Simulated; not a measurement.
# Mn2As2, PBE +U: a self-consistent calculation at fixed positions

Program: an electronic-structure code (development build), plane waves with its own PAW datasets. The cell is a known structure type with other elements put in, at an estimated volume. It was generated, and needn't be a real material.

## Input

Lengths are in Å, energies in eV and positions fractional. Keys for the starting density, mixing and convergence are left out.

```yaml
crystal:
  lattice:
    - [2.77568039, 2.77568039, 0.0]
    - [-2.77568039, 2.77568039, 0.0]
    - [0.0, 0.0, 5.55136079]
  atoms:
    - { symbol: Mn, position: [0.0, 0.0, 0.0], spin: 4.0 }
    - { symbol: Mn, position: [0.5, 0.5, 0.5], spin: 4.0 }
    - { symbol: As, position: [0.5, 0.0, 0.25] }
    - { symbol: As, position: [0.0, 0.5, 0.75] }
kpoints:
  mp_grid: { grid: [5, 5, 3], shift: [0.0, 0.0, 0.0] }
magnetization:
  spin_polarized: true
scf:
  occupations: { method: fermi_dirac, width: 0.0316 }
hamiltonian:
  pseudopotentials: { kind: paw }
  xc: pbe
  hubbard:
    projectors: all-electron-ortho-atomic
    sites: [{ species: Mn, l: d, u_eff: 5.71 }]
basis:
  ecutwfc: 420
```

## Result

- Free energy: -17505.2162 eV per cell, -4376.3040 eV per atom (its zero depends on the PAW datasets)
- Energy extrapolated to zero smearing: -17505.2144 eV per cell
- Valence electrons: 60
- k-points at the start of the run: 12
- Spin: collinear
- Total spin moment of the cell: about 8.0 μB

Electrons near each atom are the smooth valence density's integral over a sphere (radii in Å: Mn 1.40, As 1.40). The spheres may overlap, only waves up to 11 Å⁻¹ are summed, and the values aren't ionic charges. The spin moments are the program's own, from other spheres that don't overlap.

| Atom | Electrons | Spin moment, μB |
|---|---|---|
| Mn 1 | 14.30 | 4.10 |
| Mn 2 | 14.30 | 4.10 |
| As 3 | 14.36 | -0.32 |
| As 4 | 14.36 | -0.32 |

Long-wave Fourier components of the smooth valence density, as its integral over the cell times exp(-iG·r), in electrons:

| h k l | d, Å | Re | Im |
|---|---|---|---|
| 0 1 1 | 3.205 | 21.3 | -21.1 |
| 0 1 -1 | 3.205 | 21.3 | 21.1 |
| 1 0 1 | 3.205 | 21.3 | 21.1 |
| 1 0 -1 | 3.205 | 21.3 | -21.1 |
| 0 0 2 | 2.776 | 0.50 | 0.00 |
| 1 1 0 | 2.776 | 0.51 | 0.00 |
| 1 -1 0 | 2.776 | 0.51 | 0.00 |
| 1 1 2 | 1.963 | 28.7 | 0.00 |
| 1 1 -2 | 1.963 | 28.7 | 0.00 |
| 1 -1 2 | 1.963 | 28.7 | 0.00 |
| 1 -1 -2 | 1.963 | 28.7 | 0.00 |
| 0 2 0 | 1.963 | 28.7 | 0.00 |
| 2 0 0 | 1.963 | 28.7 | 0.00 |
| 0 1 3 | 1.674 | 12.2 | 11.6 |

This state isn't known to be the ground state.
